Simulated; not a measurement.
# PrSi2V2, PBE +U: a self-consistent calculation at fixed positions

Program: an electronic-structure code (development build), plane waves with its own PAW datasets. The cell is a known structure type with other elements put in, at an estimated volume. It was generated, and needn't be a real material.

## Input

Lengths are in Å, energies in eV and positions fractional. Keys for the starting density, mixing and convergence are left out.

```yaml
crystal:
  lattice:
    - [0.0, 4.05924919, 0.0]
    - [4.05924919, 0.0, 0.0]
    - [2.02962509, 2.02962509, -5.06068584]
  atoms:
    - { symbol: Pr, position: [0.0, 0.0, 0.0], spin: 2.0 }
    - { symbol: Si, position: [0.3648, 0.3648, 0.2704] }
    - { symbol: Si, position: [0.6352, 0.6352, 0.7296] }
    - { symbol: V, position: [0.75, 0.25, 0.5], spin: 2.0 }
    - { symbol: V, position: [0.25, 0.75, 0.5], spin: 2.0 }
kpoints:
  mp_grid: { grid: [5, 5, 4], shift: [0.5, 0.5, 0.5] }
magnetization:
  spin_polarized: true
scf:
  occupations: { method: fermi_dirac, width: 0.0158 }
hamiltonian:
  pseudopotentials: { kind: paw }
  xc: pbe
  hubbard:
    projectors: all-electron-ortho-atomic
    sites:
      - { species: Pr, l: f, u_eff: 7.16 }
      - { species: V, l: d, u_eff: 5.22 }
basis:
  ecutwfc: 420
```

## Result

- Free energy: -14022.1283 eV per cell, -2804.4257 eV per atom (its zero depends on the PAW datasets)
- Energy extrapolated to zero smearing: -14022.1273 eV per cell
- Valence electrons: 47
- k-points at the start of the run: 50 (the crystal's symmetry wasn't imposed)
- Spin: collinear
- Total spin moment of the cell: about 3.6 μB

Electrons near each atom are the smooth valence density's integral over a sphere (radii in Å: Pr 1.40, Si 1.40, V 1.40). The spheres may overlap, only waves up to 11 Å⁻¹ are summed, and the values aren't ionic charges. The spin moments are the program's own, from other spheres that don't overlap.

| Atom | Electrons | Spin moment, μB |
|---|---|---|
| Pr 1 | 10.45 | -2.01 |
| Si 2 | 3.92 | -0.08 |
| Si 3 | 3.92 | -0.08 |
| V 4 | 12.65 | 2.22 |
| V 5 | 12.69 | 2.35 |

Long-wave Fourier components of the smooth valence density, as its integral over the cell times exp(-iG·r), in electrons:

| h k l | d, Å | Re | Im |
|---|---|---|---|
| 0 0 1 | 5.061 | -13.3 | 0.00 |
| 0 1 1 | 3.768 | 4.91 | -0.04 |
| 1 0 1 | 3.768 | 4.91 | 0.04 |
| 0 1 0 | 3.768 | 4.91 | 0.04 |
| 1 0 0 | 3.768 | 4.91 | -0.04 |
| 1 -1 0 | 2.870 | -9.02 | 0.00 |
| 1 1 1 | 2.870 | -9.11 | 0.00 |
| 0 1 2 | 2.595 | 5.59 | 0.00 |
| 1 0 2 | 2.595 | 5.59 | 0.00 |
| 0 1 -1 | 2.595 | 5.58 | 0.00 |
| 1 0 -1 | 2.595 | 5.58 | 0.00 |
| 0 0 2 | 2.530 | 17.5 | 0.00 |
| 1 1 2 | 2.497 | 18.4 | 0.00 |
| 1 -1 1 | 2.497 | 18.3 | 0.00 |

This state isn't known to be the ground state. An open f shell has many self-consistent states, and a run often ends in a higher one.
